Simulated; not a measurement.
# K2Al2Si2O8, a composed functional: a self-consistent calculation at fixed positions

Program: an electronic-structure code (development build), plane waves with its own PAW datasets. The cell matches entry 9002252 of the Crystallography Open Database, at 1.023 times its volume per atom.

## Input

Lengths are in Å, energies in eV and positions fractional. Keys for the starting density, mixing and convergence are left out.

```yaml
crystal:
  lattice:
    - [5.201673, 0.0, 0.0]
    - [-2.600837, 4.504782, 0.0]
    - [0.0, 0.0, 8.771722]
  atoms:
    - { symbol: K, position: [0.0, 0.0, 0.25] }
    - { symbol: K, position: [0.0, 0.0, 0.75] }
    - { symbol: Al, position: [0.33333, 0.66667, 0.061] }
    - { symbol: Al, position: [0.66666, 0.33333, 0.561] }
    - { symbol: Si, position: [0.33333, 0.66667, 0.443] }
    - { symbol: Si, position: [0.66666, 0.33333, 0.943] }
    - { symbol: O, position: [0.33333, 0.66667, 0.241] }
    - { symbol: O, position: [0.66666, 0.33333, 0.741] }
    - { symbol: O, position: [0.6027, 0.0119, 0.997] }
    - { symbol: O, position: [0.5908, 0.6027, 0.497] }
    - { symbol: O, position: [0.9881, 0.5908, 0.997] }
    - { symbol: O, position: [0.3973, 0.9881, 0.497] }
    - { symbol: O, position: [0.4092, 0.3973, 0.997] }
    - { symbol: O, position: [0.0119, 0.4092, 0.497] }
kpoints:
  mp_grid: { grid: [4, 4, 2], shift: [0.0, 0.0, 0.5] }
magnetization:
  spin_polarized: false
scf:
  occupations: { method: fermi_dirac }
  lower_state_search: "off"
hamiltonian:
  pseudopotentials: { kind: paw }
  xc: { exchange: { rpw86: 0.78, slater: 0.22 }, correlation: pbesol }
total_charge: 1
basis:
  ecutwfc: 420
```

## Result

- Free energy: -10010.4097 eV per cell, -715.0293 eV per atom (its zero depends on the PAW datasets)
- Energy extrapolated to zero smearing: -10010.3144 eV per cell
- Valence electrons: 79
- k-points at the start of the run: 4
- Spin: not polarised

Electrons near each atom are the smooth valence density's integral over a sphere (radii in Å: K 1.40, Al 1.40, Si 1.40, O 0.95). The spheres may overlap, only waves up to 11 Å⁻¹ are summed, and the values aren't ionic charges.

| Atom | Electrons |
|---|---|
| K 1 | 7.80 |
| K 2 | 7.80 |
| Al 3 | 5.36 |
| Al 4 | 5.36 |
| Si 5 | 6.96 |
| Si 6 | 6.96 |
| O 7 | 5.84 |
| O 8 | 5.84 |
| O 9 | 5.88 |
| O 10 | 5.88 |
| O 11 | 5.88 |
| O 12 | 5.88 |
| O 13 | 5.88 |
| O 14 | 5.88 |

Long-wave Fourier components of the smooth valence density, as its integral over the cell times exp(-iG·r), in electrons:

| h k l | d, Å | Re | Im |
|---|---|---|---|
| 1 0 0 | 4.505 | -2.26 | 0.00 |
| 1 -1 0 | 4.505 | -2.26 | 0.00 |
| 0 1 0 | 4.505 | -2.26 | 0.00 |
| 0 0 2 | 4.386 | 13.1 | 0.78 |
| 1 0 1 | 4.007 | -10.7 | 1.96 |
| 1 0 -1 | 4.007 | 10.7 | 1.96 |
| 1 -1 1 | 4.007 | 10.7 | -1.96 |
| 1 -1 -1 | 4.007 | -10.7 | -1.96 |
| 0 1 1 | 4.007 | 10.7 | -1.96 |
| 0 1 -1 | 4.007 | -10.7 | -1.96 |
| 0 1 2 | 3.143 | -13.0 | 0.04 |
| 0 1 -2 | 3.143 | -13.0 | -0.04 |
| 1 0 2 | 3.143 | -13.0 | 0.04 |
| 1 0 -2 | 3.143 | -13.0 | -0.04 |

This state isn't known to be the ground state.
